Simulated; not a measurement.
# PbCu6O8, PBE: a self-consistent calculation at fixed positions

Program: an electronic-structure code (development build), plane waves with its own PAW datasets. The cell matches entry 2102005 of the Crystallography Open Database, at 0.991 times its volume per atom.

## Input

Lengths are in Å, energies in eV and positions fractional. Keys for the starting density, mixing and convergence are left out.

```yaml
crystal:
  lattice:
    - [0.0, 4.298256, 4.298256]
    - [4.298256, 0.0, 4.298256]
    - [4.298256, 4.298256, 0.0]
  atoms:
    - { symbol: Pb, position: [0.0, 0.0, 0.0] }
    - { symbol: Cu, position: [0.5, 0.0, 0.0] }
    - { symbol: Cu, position: [0.5, 0.0, 0.5] }
    - { symbol: Cu, position: [0.0, 0.5, 0.5] }
    - { symbol: Cu, position: [0.0, 0.5, 0.0] }
    - { symbol: Cu, position: [0.5, 0.5, 0.0] }
    - { symbol: Cu, position: [0.0, 0.0, 0.5] }
    - { symbol: O, position: [0.25, 0.25, 0.25] }
    - { symbol: O, position: [0.75, 0.75, 0.75] }
    - { symbol: O, position: [0.748, 0.252, 0.252] }
    - { symbol: O, position: [0.252, 0.748, 0.252] }
    - { symbol: O, position: [0.252, 0.748, 0.748] }
    - { symbol: O, position: [0.748, 0.252, 0.748] }
    - { symbol: O, position: [0.252, 0.252, 0.748] }
    - { symbol: O, position: [0.748, 0.748, 0.252] }
kpoints:
  mp_grid: { grid: [4, 4, 4], shift: [0.0, 0.0, 0.0] }
magnetization:
  spin_polarized: false
scf:
  occupations: { method: methfessel_paxton, width: 0.1005 }
  lower_state_search: "off"
hamiltonian:
  pseudopotentials: { kind: paw }
  xc: pbe
basis:
  ecutwfc: 420
```

## Result

- Free energy: -56182.8699 eV per cell, -3745.5247 eV per atom (its zero depends on the PAW datasets)
- Energy extrapolated to zero smearing: -56182.8719 eV per cell
- Valence electrons: 176
- k-points at the start of the run: 8
- Spin: not polarised

Electrons near each atom are the smooth valence density's integral over a sphere (radii in Å: Pb 1.40, Cu 1.40, O 0.95). The spheres may overlap, only waves up to 11 Å⁻¹ are summed, and the values aren't ionic charges.

| Atom | Electrons |
|---|---|
| Pb 1 | 12.44 |
| Cu 2 | 18.60 |
| Cu 3 | 18.60 |
| Cu 4 | 18.60 |
| Cu 5 | 18.60 |
| Cu 6 | 18.60 |
| Cu 7 | 18.60 |
| O 8 | 5.61 |
| O 9 | 5.61 |
| O 10 | 5.64 |
| O 11 | 5.64 |
| O 12 | 5.64 |
| O 13 | 5.64 |
| O 14 | 5.64 |
| O 15 | 5.64 |

Long-wave Fourier components of the smooth valence density, as its integral over the cell times exp(-iG·r), in electrons:

| h k l | d, Å | Re | Im |
|---|---|---|---|
| 0 0 1 | 4.963 | 10.1 | 0.00 |
| 0 1 0 | 4.963 | 10.1 | 0.00 |
| 1 0 0 | 4.963 | 10.1 | 0.00 |
| 1 1 1 | 4.963 | 10.1 | 0.00 |
| 0 1 1 | 4.298 | -22.7 | 0.00 |
| 1 0 1 | 4.298 | -22.7 | 0.00 |
| 1 1 0 | 4.298 | -22.7 | 0.00 |
| 1 2 1 | 3.039 | -21.5 | 0.00 |
| 2 1 1 | 3.039 | -21.5 | 0.00 |
| 0 1 -1 | 3.039 | -21.5 | 0.00 |
| 1 0 -1 | 3.039 | -21.5 | 0.00 |
| 1 1 2 | 3.039 | -21.5 | 0.00 |
| 1 -1 0 | 3.039 | -21.5 | 0.00 |
| 0 1 2 | 2.592 | 6.41 | 0.00 |

This state isn't known to be the ground state.
